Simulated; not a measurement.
# AgKF6Cs2, r2SCAN: a self-consistent calculation at fixed positions

Program: an electronic-structure code (development build), plane waves with its own PAW datasets. The cell is a known structure type with other elements put in, at an estimated volume. It was generated, and needn't be a real material.

## Input

Lengths are in Å, energies in eV and positions fractional. Keys for the starting density, mixing and convergence are left out.

```yaml
crystal:
  lattice:
    - [0.0, 4.663915, 4.663915]
    - [4.663915, 0.0, 4.663915]
    - [4.663915, 4.663915, 0.0]
  atoms:
    - { symbol: Ag, position: [0.0, 0.0, 0.0] }
    - { symbol: K, position: [0.5, 0.5, 0.5] }
    - { symbol: F, position: [0.765, 0.235, 0.235] }
    - { symbol: F, position: [0.235, 0.765, 0.235] }
    - { symbol: F, position: [0.235, 0.765, 0.765] }
    - { symbol: F, position: [0.765, 0.235, 0.765] }
    - { symbol: F, position: [0.235, 0.235, 0.765] }
    - { symbol: F, position: [0.765, 0.765, 0.235] }
    - { symbol: Cs, position: [0.25, 0.25, 0.25] }
    - { symbol: Cs, position: [0.75, 0.75, 0.75] }
kpoints:
  mp_grid: { grid: [4, 4, 4], shift: [0.0, 0.0, 0.0] }
magnetization:
  spin_polarized: false
scf:
  occupations: { method: fermi_dirac, width: 0.1341 }
  lower_state_search: "off"
hamiltonian:
  pseudopotentials: { kind: paw }
  xc: r2scan
basis:
  ecutwfc: 500
```

## Result

- Free energy: -25382.3647 eV per cell, -2538.2365 eV per atom (its zero depends on the PAW datasets)
- Energy extrapolated to zero smearing: -25382.1856 eV per cell
- Valence electrons: 88
- k-points at the start of the run: 8
- Spin: not polarised

Electrons near each atom are the smooth valence density's integral over a sphere (radii in Å: Ag 1.40, K 1.40, F 0.96, Cs 1.40). The spheres may overlap, only waves up to 11 Å⁻¹ are summed, and the values aren't ionic charges.

| Atom | Electrons |
|---|---|
| Ag 1 | 17.77 |
| K 2 | 7.94 |
| F 3 | 6.65 |
| F 4 | 6.65 |
| F 5 | 6.65 |
| F 6 | 6.65 |
| F 7 | 6.65 |
| F 8 | 6.65 |
| Cs 9 | 6.68 |
| Cs 10 | 6.68 |

Long-wave Fourier components of the smooth valence density, as its integral over the cell times exp(-iG·r), in electrons:

| h k l | d, Å | Re | Im |
|---|---|---|---|
| 0 0 1 | 5.385 | 12.8 | 0.00 |
| 0 1 0 | 5.385 | 12.8 | 0.00 |
| 1 0 0 | 5.385 | 12.8 | 0.00 |
| 1 1 1 | 5.385 | 12.8 | 0.00 |
| 0 1 1 | 4.664 | 24.5 | 0.00 |
| 1 0 1 | 4.664 | 24.5 | 0.00 |
| 1 1 0 | 4.664 | 24.5 | 0.00 |
| 0 1 -1 | 3.298 | 14.6 | 0.00 |
| 1 0 -1 | 3.298 | 14.6 | 0.00 |
| 1 1 2 | 3.298 | 14.6 | 0.00 |
| 1 2 1 | 3.298 | 14.6 | 0.00 |
| 1 -1 0 | 3.298 | 14.6 | 0.00 |
| 2 1 1 | 3.298 | 14.6 | 0.00 |
| 0 1 2 | 2.812 | 6.13 | 0.00 |

This state isn't known to be the ground state.
